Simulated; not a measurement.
# YRh3B, PBE0: a self-consistent calculation at fixed positions

Program: an electronic-structure code (development build), plane waves with its own PAW datasets. The cell is a known structure type with other elements put in, at an estimated volume. It was generated, and needn't be a real material.

## Input

Lengths are in Å, energies in eV and positions fractional. Keys for the starting density, mixing and convergence are left out.

```yaml
crystal:
  lattice:
    - [4.021771, 0.0, 0.0]
    - [0.0, 4.021771, 0.0]
    - [0.0, 0.0, 4.021771]
  atoms:
    - { symbol: "Y", position: [0.0, 0.0, 0.0] }
    - { symbol: Rh, position: [0.0, 0.5, 0.5] }
    - { symbol: Rh, position: [0.5, 0.0, 0.5] }
    - { symbol: Rh, position: [0.5, 0.5, 0.0] }
    - { symbol: B, position: [0.5, 0.5, 0.5] }
kpoints:
  mp_grid: { grid: [3, 3, 3], shift: [0, 0, 0] }
magnetization:
  spin_polarized: false
scf:
  occupations: { method: fermi_dirac }
hamiltonian:
  pseudopotentials: { kind: paw }
  xc: pbe0
basis:
  ecutwfc: 420
```

## Result

The hybrid ran on the mesh above. Its free energy and density were then corrected to a 5×5×5 mesh, by adding the change that a PBE run showed between the two meshes.

- Free energy: -23223.7843 eV per cell, -4644.7569 eV per atom (its zero depends on the PAW datasets)
- Valence electrons: 65
- k-points at the start of the run: 4
- Spin: not polarised

Electrons near each atom are the smooth valence density's integral over a sphere (radii in Å: Y 1.40, Rh 1.40, B 1.15). The spheres may overlap, only waves up to 11 Å⁻¹ are summed, and the values aren't ionic charges.

| Atom | Electrons |
|---|---|
| Y 1 | 9.15 |
| Rh 2 | 16.82 |
| Rh 3 | 16.82 |
| Rh 4 | 16.82 |
| B 5 | 3.87 |

Long-wave Fourier components of the smooth valence density, as its integral over the cell times exp(-iG·r), in electrons:

| h k l | d, Å | Re | Im |
|---|---|---|---|
| 0 0 1 | 4.022 | -7.93 | 0.00 |
| 0 1 0 | 4.022 | -7.93 | 0.00 |
| 1 0 0 | 4.022 | -7.93 | 0.00 |
| 0 1 1 | 2.844 | -4.11 | 0.00 |
| 0 1 -1 | 2.844 | -4.11 | 0.00 |
| 1 0 1 | 2.844 | -4.11 | 0.00 |
| 1 0 -1 | 2.844 | -4.11 | 0.00 |
| 1 1 0 | 2.844 | -4.11 | 0.00 |
| 1 -1 0 | 2.844 | -4.11 | 0.00 |
| 1 1 1 | 2.322 | 27.5 | 0.00 |
| 1 1 -1 | 2.322 | 27.5 | 0.00 |
| 1 -1 1 | 2.322 | 27.5 | 0.00 |
| 1 -1 -1 | 2.322 | 27.5 | 0.00 |
| 0 0 2 | 2.011 | 23.5 | 0.00 |

This state isn't known to be the ground state.
